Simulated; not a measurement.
# AuCu2, r2SCAN: a self-consistent calculation at fixed positions

Program: an electronic-structure code (development build), plane waves with its own PAW datasets. The cell is a known structure type with other elements put in, at an estimated volume. It was generated, and needn't be a real material.

## Input

Lengths are in Å, energies in eV and positions fractional. Keys for the starting density, mixing and convergence are left out.

```yaml
crystal:
  lattice:
    - [3.172743, 0.0, 0.0]
    - [-1.586371, 2.747681, 0.0]
    - [-1.586371, 0.915894, 5.209618]
  atoms:
    - { symbol: Au, position: [0.0, 0.0, 0.0] }
    - { symbol: Cu, position: [0.255, 0.745, 0.765] }
    - { symbol: Cu, position: [0.745, 0.255, 0.235] }
kpoints:
  mp_grid: { grid: [7, 7, 4], shift: [0.0, 0.0, 0.0] }
magnetization:
  spin_polarized: false
scf:
  occupations: { method: tetrahedron }
  lower_state_search: "off"
hamiltonian:
  pseudopotentials: { kind: paw }
  xc: r2scan
basis:
  ecutwfc: 500
```

## Result

- Free energy: -26421.0020 eV per cell, -8807.0007 eV per atom (its zero depends on the PAW datasets)
- Valence electrons: 57
- k-points at the start of the run: 60
- Spin: not polarised

Electrons near each atom are the smooth valence density's integral over a sphere (radii in Å: Au 1.40, Cu 1.40). The spheres may overlap, only waves up to 11 Å⁻¹ are summed, and the values aren't ionic charges.

| Atom | Electrons |
|---|---|
| Au 1 | 18.81 |
| Cu 2 | 19.41 |
| Cu 3 | 19.41 |

Long-wave Fourier components of the smooth valence density, as its integral over the cell times exp(-iG·r), in electrons:

| h k l | d, Å | Re | Im |
|---|---|---|---|
| 0 0 1 | 5.210 | 19.3 | 0.00 |
| 1 0 0 | 2.706 | 9.71 | 0.00 |
| 0 1 0 | 2.706 | 9.71 | 0.00 |
| 1 -1 -1 | 2.706 | 9.71 | 0.00 |
| 0 0 2 | 2.605 | -16.5 | 0.00 |
| 1 0 -1 | 2.592 | -16.9 | 0.00 |
| 0 1 1 | 2.592 | -16.9 | 0.00 |
| 1 -1 0 | 2.592 | -16.9 | 0.00 |
| 1 0 1 | 2.248 | 33.1 | 0.00 |
| 1 -1 -2 | 2.248 | 33.1 | 0.00 |
| 0 1 -1 | 2.248 | 33.1 | 0.00 |
| 1 0 -2 | 2.064 | 3.64 | 0.00 |
| 1 -1 1 | 2.064 | 3.64 | 0.00 |
| 0 1 2 | 2.064 | 3.64 | 0.00 |

This state isn't known to be the ground state.
